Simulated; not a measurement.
# Ce2B2Ni2, a composed functional: a self-consistent calculation at fixed positions

Program: an electronic-structure code (development build), plane waves with its own PAW datasets. The cell is a known structure type with other elements put in, at an estimated volume. It was generated, and needn't be a real material.

## Input

Lengths are in Å, energies in eV and positions fractional. Keys for the starting density, mixing and convergence are left out.

```yaml
crystal:
  lattice:
    - [3.88669778, 0.0, 0.0]
    - [0.0, 3.88669778, 0.0]
    - [0.0, 0.0, 6.48842028]
  atoms:
    - { symbol: Ce, position: [0.25, 0.25, 0.679] }
    - { symbol: Ce, position: [0.75, 0.75, 0.321] }
    - { symbol: B, position: [0.25, 0.25, 0.175] }
    - { symbol: B, position: [0.75, 0.75, 0.825] }
    - { symbol: Ni, position: [0.75, 0.25, 0.0] }
    - { symbol: Ni, position: [0.25, 0.75, 0.0] }
kpoints:
  mp_grid: { grid: [5, 5, 3], shift: [0.5, 0.5, 0.0] }
magnetization:
  spin_polarized: false
scf:
  occupations: { method: fermi_dirac }
  lower_state_search: "off"
hamiltonian:
  pseudopotentials: { kind: paw }
  xc: { exchange: rpbe, correlation: lda }
basis:
  ecutwfc: 420
```

## Result

- Free energy: -25375.8435 eV per cell, -4229.3073 eV per atom (its zero depends on the PAW datasets)
- Energy extrapolated to zero smearing: -25375.6328 eV per cell
- Valence electrons: 66
- k-points at the start of the run: 12
- Spin: not polarised

Electrons near each atom are the smooth valence density's integral over a sphere (radii in Å: Ce 1.40, B 1.15, Ni 1.38). The spheres may overlap, only waves up to 11 Å⁻¹ are summed, and the values aren't ionic charges.

| Atom | Electrons |
|---|---|
| Ce 1 | 9.47 |
| Ce 2 | 9.47 |
| B 3 | 2.67 |
| B 4 | 2.67 |
| Ni 5 | 17.92 |
| Ni 6 | 17.92 |

Long-wave Fourier components of the smooth valence density, as its integral over the cell times exp(-iG·r), in electrons:

| h k l | d, Å | Re | Im |
|---|---|---|---|
| 0 0 1 | 6.488 | 27.9 | 0.00 |
| 0 1 1 | 3.334 | 6.82 | 0.00 |
| 0 1 -1 | 3.334 | -6.82 | 0.00 |
| 1 0 1 | 3.334 | 6.82 | 0.00 |
| 1 0 -1 | 3.334 | -6.82 | 0.00 |
| 0 0 2 | 3.244 | 19.5 | 0.00 |
| 1 1 0 | 2.748 | 15.9 | 0.00 |
| 1 -1 0 | 2.748 | -15.9 | 0.00 |
| 1 1 1 | 2.531 | 26.9 | 0.00 |
| 1 1 -1 | 2.531 | 26.9 | 0.00 |
| 1 -1 1 | 2.531 | -26.9 | 0.00 |
| 1 -1 -1 | 2.531 | -26.9 | 0.00 |
| 0 1 2 | 2.491 | -6.34 | 0.00 |
| 0 1 -2 | 2.491 | 6.34 | 0.00 |

This state isn't known to be the ground state.
